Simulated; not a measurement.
# Sr4, r2SCAN: a self-consistent calculation at fixed positions

Program: an electronic-structure code (development build), plane waves with its own PAW datasets. The cell is strained, with displaced atoms. It was generated, and needn't be a real material.

## Input

Lengths are in Å, energies in eV and positions fractional. Keys for the starting density, mixing and convergence are left out.

```yaml
crystal:
  lattice:
    - [-6.11552, 0.134322, 0.003821]
    - [-0.003821, 0.016059, 6.034233]
    - [2.921527, 5.960784, 3.031265]
  atoms:
    - { symbol: Sr, position: [0.998544, 0.998004, 0.002417] }
    - { symbol: Sr, position: [0.485183, 0.503118, 0.992464] }
    - { symbol: Sr, position: [0.750513, 0.733003, 0.513799] }
    - { symbol: Sr, position: [0.234376, 0.253744, 0.493691] }
kpoints:
  mp_grid: { grid: [3, 4, 3], shift: [0.0, 0.5, 0.5] }
magnetization:
  spin_polarized: false
scf:
  occupations: { method: fermi_dirac }
  lower_state_search: "off"
hamiltonian:
  pseudopotentials: { kind: paw }
  xc: r2scan
basis:
  ecutwfc: 500
```

## Result

- Free energy: -14220.5066 eV per cell, -3555.1266 eV per atom (its zero depends on the PAW datasets)
- Energy extrapolated to zero smearing: -14220.4213 eV per cell
- Valence electrons: 40
- k-points at the start of the run: 18
- Spin: not polarised

Electrons near each atom are the smooth valence density's integral over a sphere (radii in Å: Sr 1.40). The spheres may overlap, only waves up to 11 Å⁻¹ are summed, and the values aren't ionic charges.

| Atom | Electrons |
|---|---|
| Sr 1 | 7.94 |
| Sr 2 | 7.94 |
| Sr 3 | 7.94 |
| Sr 4 | 7.94 |

Long-wave Fourier components of the smooth valence density, as its integral over the cell times exp(-iG·r), in electrons:

| h k l | d, Å | Re | Im |
|---|---|---|---|
| 0 0 1 | 6.016 | 0.03 | 0.62 |
| 1 0 0 | 5.548 | 0.79 | -0.59 |
| 0 1 1 | 5.405 | 0.03 | -0.23 |
| 0 1 0 | 5.382 | -0.96 | 0.20 |
| 1 0 -1 | 5.354 | 0.19 | -0.14 |
| 1 1 0 | 4.296 | 0.03 | -0.52 |
| 1 -1 -1 | 4.291 | 0.01 | 0.12 |
| 1 1 1 | 3.555 | 21.4 | 1.38 |
| 1 -1 0 | 3.539 | 21.3 | 0.65 |
| 1 -1 -2 | 3.449 | 20.9 | 0.79 |
| 1 1 -1 | 3.440 | 20.8 | 1.50 |
| 1 0 1 | 3.423 | -1.12 | -0.78 |
| 0 1 2 | 3.348 | 0.64 | -0.47 |
| 0 1 -1 | 3.332 | 1.29 | 0.56 |

This state isn't known to be the ground state.
